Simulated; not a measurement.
# Cu3NbS4, r2SCAN: a self-consistent calculation at fixed positions

Program: an electronic-structure code (development build), plane waves with its own PAW datasets. The cell is a slab in vacuum. It was generated, and needn't be a real material.

## Input

Lengths are in Å, energies in eV and positions fractional. Keys for the starting density, mixing and convergence are left out.

```yaml
crystal:
  lattice:
    - [5.616358, 0.0, 0.0]
    - [0.048039, -5.611817, 0.0]
    - [0.0, 0.0, 21.36325148]
  atoms:
    - { symbol: Cu, position: [0.4758, 0.025287, 0.53167474], spin: 1.0 }
    - { symbol: Cu, position: [0.967385, 0.004393, 0.39787951], spin: 1.0 }
    - { symbol: Cu, position: [0.961793, 0.535699, 0.53158282], spin: 1.0 }
    - { symbol: Nb, position: [0.980049, 0.020728, 0.53304362], spin: 1.0 }
    - { symbol: S, position: [0.235505, 0.316934, 0.60059585] }
    - { symbol: S, position: [0.23595, 0.817319, 0.46588991] }
    - { symbol: S, position: [0.741828, 0.255528, 0.46188079] }
    - { symbol: S, position: [0.732827, 0.812841, 0.60212049] }
kpoints:
  mp_grid: { grid: [3, 3, 1], shift: [0.5, 0.5, 0.0] }
magnetization:
  spin_polarized: true
scf:
  occupations: { method: fermi_dirac, width: 0.013 }
hamiltonian:
  pseudopotentials: { kind: paw }
  xc: r2scan
efield:
  axis: 3
  dipole_correction: true
basis:
  ecutwfc: 500
```

## Result

- Free energy: -28082.6601 eV per cell, -3510.3325 eV per atom (its zero depends on the PAW datasets)
- Energy extrapolated to zero smearing: -28082.6601 eV per cell
- Valence electrons: 94
- k-points at the start of the run: 5
- Spin: collinear, with every site's spin moment under 0.01 μB

Electrons near each atom are the smooth valence density's integral over a sphere (radii in Å: Cu 1.40, Nb 1.40, S 1.32). The spheres may overlap, only waves up to 11 Å⁻¹ are summed, and the values aren't ionic charges.

| Atom | Electrons |
|---|---|
| Cu 1 | 18.54 |
| Cu 2 | 18.25 |
| Cu 3 | 18.36 |
| Nb 4 | 11.37 |
| S 5 | 5.14 |
| S 6 | 5.45 |
| S 7 | 5.37 |
| S 8 | 5.29 |

Long-wave Fourier components of the smooth valence density, as its integral over the cell times exp(-iG·r), in electrons:

| h k l | d, Å | Re | Im |
|---|---|---|---|
| 0 0 1 | 21.363 | -85.6 | 3.27 |
| 0 0 2 | 10.682 | 64.0 | -7.38 |
| 0 0 3 | 7.121 | -37.3 | 13.0 |
| 1 0 0 | 5.616 | 27.0 | 6.25 |
| 0 1 0 | 5.612 | 29.4 | -1.18 |
| 1 0 1 | 5.432 | -21.6 | -13.5 |
| 1 0 -1 | 5.432 | -24.9 | 2.65 |
| 0 1 1 | 5.428 | -26.0 | -7.52 |
| 0 1 -1 | 5.428 | -25.1 | 9.56 |
| 0 0 4 | 5.341 | 14.6 | -20.4 |
| 1 0 2 | 4.971 | 11.1 | 15.5 |
| 1 0 -2 | 4.971 | 16.0 | -8.91 |
| 0 1 2 | 4.968 | 16.2 | 12.4 |
| 0 1 -2 | 4.968 | 14.7 | -13.6 |

This state isn't known to be the ground state.
